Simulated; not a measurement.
# Sr2TlMnO6, r2SCAN: a self-consistent calculation at fixed positions

Program: an electronic-structure code (development build), plane waves with its own PAW datasets. The cell is a known structure type with other elements put in, then strained and with its atoms displaced. It was generated, and needn't be a real material.

## Input

Lengths are in Å, energies in eV and positions fractional. Keys for the starting density, mixing and convergence are left out.

```yaml
crystal:
  lattice:
    - [0.00896, 5.601373, -0.016672]
    - [5.670825, 0.00896, -0.022762]
    - [2.856449, 2.817293, -4.143071]
  atoms:
    - { symbol: Sr, position: [0.251476, 0.763279, 0.492648] }
    - { symbol: Sr, position: [0.761479, 0.260302, 0.476743] }
    - { symbol: Tl, position: [0.011954, 0.992867, 0.001005] }
    - { symbol: Mn, position: [0.502311, 0.493992, 0.013024] }
    - { symbol: O, position: [0.776893, 0.774496, 0.466298] }
    - { symbol: O, position: [0.231493, 0.228258, 0.537369] }
    - { symbol: O, position: [0.262999, 0.255806, 0.964358] }
    - { symbol: O, position: [0.256802, 0.787985, 0.966382] }
    - { symbol: O, position: [0.78064, 0.799842, 0.943503] }
    - { symbol: O, position: [0.780033, 0.261872, 0.954952] }
kpoints:
  mp_grid: { grid: [4, 4, 5], shift: [0.5, 0.0, 0.5] }
magnetization:
  spin_polarized: false
scf:
  occupations: { method: fermi_dirac }
  lower_state_search: "off"
hamiltonian:
  pseudopotentials: { kind: paw }
  xc: r2scan
basis:
  ecutwfc: 500
```

## Result

- Free energy: -25880.1102 eV per cell, -2588.0110 eV per atom (its zero depends on the PAW datasets)
- Energy extrapolated to zero smearing: -25879.9561 eV per cell
- Valence electrons: 84
- k-points at the start of the run: 40
- Spin: not polarised

Electrons near each atom are the smooth valence density's integral over a sphere (radii in Å: Sr 1.40, Tl 1.40, Mn 1.40, O 0.95). The spheres may overlap, only waves up to 11 Å⁻¹ are summed, and the values aren't ionic charges.

| Atom | Electrons |
|---|---|
| Sr 1 | 7.98 |
| Sr 2 | 7.98 |
| Tl 3 | 12.99 |
| Mn 4 | 14.32 |
| O 5 | 5.71 |
| O 6 | 5.71 |
| O 7 | 5.72 |
| O 8 | 5.81 |
| O 9 | 5.70 |
| O 10 | 5.67 |

Long-wave Fourier components of the smooth valence density, as its integral over the cell times exp(-iG·r), in electrons:

| h k l | d, Å | Re | Im |
|---|---|---|---|
| 0 1 1 | 4.690 | -0.83 | 1.05 |
| 0 1 0 | 4.655 | 1.13 | -0.44 |
| 1 0 1 | 4.646 | -1.51 | 0.39 |
| 1 0 0 | 4.621 | 0.38 | -0.74 |
| 0 0 1 | 4.123 | 18.2 | 3.47 |
| 1 1 1 | 3.991 | 18.6 | -1.29 |
| 1 -1 0 | 3.979 | 18.6 | -2.26 |
| 1 1 2 | 2.882 | 16.5 | -0.93 |
| 1 -1 -1 | 2.865 | 16.5 | -1.30 |
| 1 -1 1 | 2.861 | 16.2 | -0.51 |
| 1 1 0 | 2.854 | 16.8 | -0.33 |
| 0 2 1 | 2.835 | 16.5 | 0.86 |
| 2 0 1 | 2.801 | 15.8 | -2.78 |
| 0 1 2 | 2.481 | -3.84 | 1.92 |

This state isn't known to be the ground state.
